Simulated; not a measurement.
# In8F2Yb2, r2SCAN: a self-consistent calculation at fixed positions

Program: an electronic-structure code (development build), plane waves with its own PAW datasets. The cell is a known structure type with other elements put in, at an estimated volume. It was generated, and needn't be a real material.

## Input

Lengths are in Å, energies in eV and positions fractional. Keys for the starting density, mixing and convergence are left out.

```yaml
crystal:
  lattice:
    - [4.422434, 0.0, 0.0]
    - [2.211217, -8.232991, 0.0]
    - [0.0, 0.0, -7.477844]
  atoms:
    - { symbol: In, position: [0.5, 0.0, 0.0] }
    - { symbol: In, position: [0.5, 0.0, 0.5] }
    - { symbol: F, position: [0.77375, 0.4525, 0.75] }
    - { symbol: F, position: [0.22625, 0.5475, 0.25] }
    - { symbol: In, position: [0.31762, 0.36476, 0.95174] }
    - { symbol: In, position: [0.68238, 0.63524, 0.45174] }
    - { symbol: In, position: [0.68238, 0.63524, 0.04826] }
    - { symbol: In, position: [0.31762, 0.36476, 0.54826] }
    - { symbol: Yb, position: [0.12919, 0.74162, 0.75] }
    - { symbol: Yb, position: [0.87081, 0.25838, 0.25] }
    - { symbol: In, position: [0.93584, 0.12832, 0.75] }
    - { symbol: In, position: [0.06416, 0.87168, 0.25] }
kpoints:
  mp_grid: { grid: [4, 3, 3], shift: [0.5, 0.5, 0.0] }
magnetization:
  spin_polarized: false
scf:
  occupations: { method: gaussian, width: 0.0249 }
  lower_state_search: standard
hamiltonian:
  pseudopotentials: { kind: paw }
  xc: r2scan
basis:
  ecutwfc: 500
```

## Result

- Free energy: -74126.8899 eV per cell, -6177.2408 eV per atom (its zero depends on the PAW datasets)
- Energy extrapolated to zero smearing: -74126.8884 eV per cell
- Valence electrons: 166
- k-points at the start of the run: 12
- Spin: not polarised

Electrons near each atom are the smooth valence density's integral over a sphere (radii in Å: In 1.40, F 0.96, Yb 1.40). The spheres may overlap, only waves up to 11 Å⁻¹ are summed, and the values aren't ionic charges.

| Atom | Electrons |
|---|---|
| In 1 | 11.46 |
| In 2 | 11.46 |
| F 3 | 6.69 |
| F 4 | 6.69 |
| In 5 | 11.43 |
| In 6 | 11.43 |
| In 7 | 11.43 |
| In 8 | 11.43 |
| Yb 9 | 22.00 |
| Yb 10 | 22.00 |
| In 11 | 11.44 |
| In 12 | 11.44 |

Long-wave Fourier components of the smooth valence density, as its integral over the cell times exp(-iG·r), in electrons:

| h k l | d, Å | Re | Im |
|---|---|---|---|
| 0 1 0 | 8.233 | -6.47 | 0.00 |
| 0 1 1 | 5.535 | -12.7 | 0.00 |
| 0 1 -1 | 5.535 | 12.7 | 0.00 |
| 1 0 0 | 4.271 | 11.0 | 0.00 |
| 1 1 0 | 4.271 | 11.0 | 0.00 |
| 0 2 0 | 4.117 | -14.3 | 0.00 |
| 0 0 2 | 3.739 | -19.3 | 0.00 |
| 1 0 1 | 3.709 | 17.4 | 0.00 |
| 1 0 -1 | 3.709 | -17.4 | 0.00 |
| 1 1 1 | 3.709 | -17.4 | 0.00 |
| 1 1 -1 | 3.709 | 17.4 | 0.00 |
| 0 2 1 | 3.606 | 4.17 | 0.00 |
| 0 2 -1 | 3.606 | -4.17 | 0.00 |
| 1 2 0 | 3.444 | -10.6 | 0.00 |

This state isn't known to be the ground state.
